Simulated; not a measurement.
# Sr2Ni, PBE: a self-consistent calculation at fixed positions

Program: an electronic-structure code (development build), plane waves with its own PAW datasets. The cell is a known structure type with other elements put in, at an estimated volume. It was generated, and needn't be a real material.

## Input

Lengths are in Å, energies in eV and positions fractional. Keys for the starting density, mixing and convergence are left out.

```yaml
crystal:
  lattice:
    - [1.901603, 3.293669, 0.0]
    - [-1.901603, 3.293669, 0.0]
    - [-1.901603, 1.097887, 7.013718]
  atoms:
    - { symbol: Sr, position: [0.2669, 0.4662, 0.8007] }
    - { symbol: Sr, position: [0.7331, 0.5338, 0.1993] }
    - { symbol: Ni, position: [0.0, 0.0, 0.0] }
kpoints:
  mp_grid: { grid: [6, 6, 3], shift: [0.0, 0.0, 0.0] }
magnetization:
  spin_polarized: false
scf:
  occupations: { method: fermi_dirac }
  lower_state_search: "off"
hamiltonian:
  pseudopotentials: { kind: paw }
  xc: pbe
basis:
  ecutwfc: 420
```

## Result

- Free energy: -12926.5682 eV per cell, -4308.8561 eV per atom (its zero depends on the PAW datasets)
- Energy extrapolated to zero smearing: -12926.5504 eV per cell
- Valence electrons: 38
- k-points at the start of the run: 34
- Spin: not polarised

Electrons near each atom are the smooth valence density's integral over a sphere (radii in Å: Sr 1.40, Ni 1.38). The spheres may overlap, only waves up to 11 Å⁻¹ are summed, and the values aren't ionic charges.

| Atom | Electrons |
|---|---|
| Sr 1 | 8.32 |
| Sr 2 | 8.32 |
| Ni 3 | 17.90 |

Long-wave Fourier components of the smooth valence density, as its integral over the cell times exp(-iG·r), in electrons:

| h k l | d, Å | Re | Im |
|---|---|---|---|
| 0 0 1 | 7.014 | 22.4 | 0.00 |
| 0 0 2 | 3.507 | 5.88 | 0.00 |
| 0 1 1 | 3.254 | 13.2 | 0.00 |
| 1 1 0 | 3.254 | 13.2 | 0.00 |
| 1 0 0 | 3.254 | 13.2 | 0.00 |
| 0 1 0 | 3.143 | 4.45 | 0.00 |
| 1 1 1 | 3.143 | 4.45 | 0.00 |
| 1 0 -1 | 3.143 | 4.45 | 0.00 |
| 0 1 2 | 2.792 | 20.9 | 0.00 |
| 1 0 1 | 2.792 | 20.9 | 0.00 |
| 1 1 -1 | 2.792 | 20.9 | 0.00 |
| 0 1 -1 | 2.594 | 8.78 | 0.00 |
| 1 0 -2 | 2.594 | 8.78 | 0.00 |
| 1 1 2 | 2.594 | 8.78 | 0.00 |

This state isn't known to be the ground state.
